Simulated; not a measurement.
# Ir2H6Nd2, PBE: a self-consistent calculation at fixed positions

Program: an electronic-structure code (development build), plane waves with its own PAW datasets. The cell is a known structure type with other elements put in, at an estimated volume. It was generated, and needn't be a real material.

## Input

Lengths are in Å, energies in eV and positions fractional. Keys for the starting density, mixing and convergence are left out.

```yaml
crystal:
  lattice:
    - [3.68843966, 0.0, 0.0]
    - [0.0, 3.68843966, 0.0]
    - [0.0, 0.0, 7.37687932]
  atoms:
    - { symbol: Ir, position: [0.0, 0.0, 0.0], spin: 1.0 }
    - { symbol: Ir, position: [0.0, 0.0, 0.5], spin: 1.0 }
    - { symbol: H, position: [0.5, 0.0, 0.0] }
    - { symbol: H, position: [0.5, 0.0, 0.5] }
    - { symbol: H, position: [0.0, 0.5, 0.0] }
    - { symbol: H, position: [0.0, 0.5, 0.5] }
    - { symbol: H, position: [0.0, 0.0, 0.25] }
    - { symbol: H, position: [0.0, 0.0, 0.75] }
    - { symbol: Nd, position: [0.5, 0.5, 0.25], spin: 3.0 }
    - { symbol: Nd, position: [0.5, 0.5, 0.75], spin: 3.0 }
kpoints:
  mp_grid: { grid: [5, 5, 3], shift: [0.0, 0.0, 0.0] }
magnetization:
  spin_polarized: true
scf:
  occupations: { method: gaussian, width: 0.0153 }
hamiltonian:
  pseudopotentials: { kind: paw }
  xc: pbe
basis:
  ecutwfc: 420
```

## Result

- Free energy: -38632.7192 eV per cell, -3863.2719 eV per atom (its zero depends on the PAW datasets)
- Energy extrapolated to zero smearing: -38632.7187 eV per cell
- Valence electrons: 68
- k-points at the start of the run: 38 (the crystal's symmetry wasn't imposed)
- Spin: collinear
- Total spin moment of the cell: about 7.0 μB

Electrons near each atom are the smooth valence density's integral over a sphere (radii in Å: Ir 1.40, H 0.66, Nd 1.40). The spheres may overlap, only waves up to 11 Å⁻¹ are summed, and the values aren't ionic charges. The spin moments are the program's own, from other spheres that don't overlap.

| Atom | Electrons | Spin moment, μB |
|---|---|---|
| Ir 1 | 16.31 | -0.05 |
| Ir 2 | 16.31 | -0.05 |
| H 3 | 0.70 | 0.00 |
| H 4 | 0.70 | 0.00 |
| H 5 | 0.70 | 0.00 |
| H 6 | 0.70 | 0.00 |
| H 7 | 0.70 | -0.01 |
| H 8 | 0.70 | -0.01 |
| Nd 9 | 11.63 | 3.26 |
| Nd 10 | 11.63 | 3.27 |

Long-wave Fourier components of the smooth valence density, as its integral over the cell times exp(-iG·r), in electrons:

| h k l | d, Å | Re | Im |
|---|---|---|---|
| 0 0 2 | 3.688 | 8.76 | 0.00 |
| 0 1 0 | 3.688 | 8.80 | 0.00 |
| 1 0 0 | 3.688 | 8.80 | 0.00 |
| 0 1 2 | 2.608 | 26.8 | 0.00 |
| 0 1 -2 | 2.608 | 26.8 | 0.00 |
| 1 0 2 | 2.608 | 26.8 | 0.00 |
| 1 0 -2 | 2.608 | 26.8 | 0.00 |
| 1 1 0 | 2.608 | 26.8 | 0.00 |
| 1 -1 0 | 2.608 | 26.8 | 0.00 |
| 1 1 2 | 2.130 | 2.32 | 0.00 |
| 1 1 -2 | 2.130 | 2.32 | 0.00 |
| 1 -1 2 | 2.130 | 2.32 | 0.00 |
| 1 -1 -2 | 2.130 | 2.33 | 0.00 |
| 0 0 4 | 1.844 | 16.8 | 0.00 |

This state isn't known to be the ground state. An open f shell has many self-consistent states, and a run often ends in a higher one.
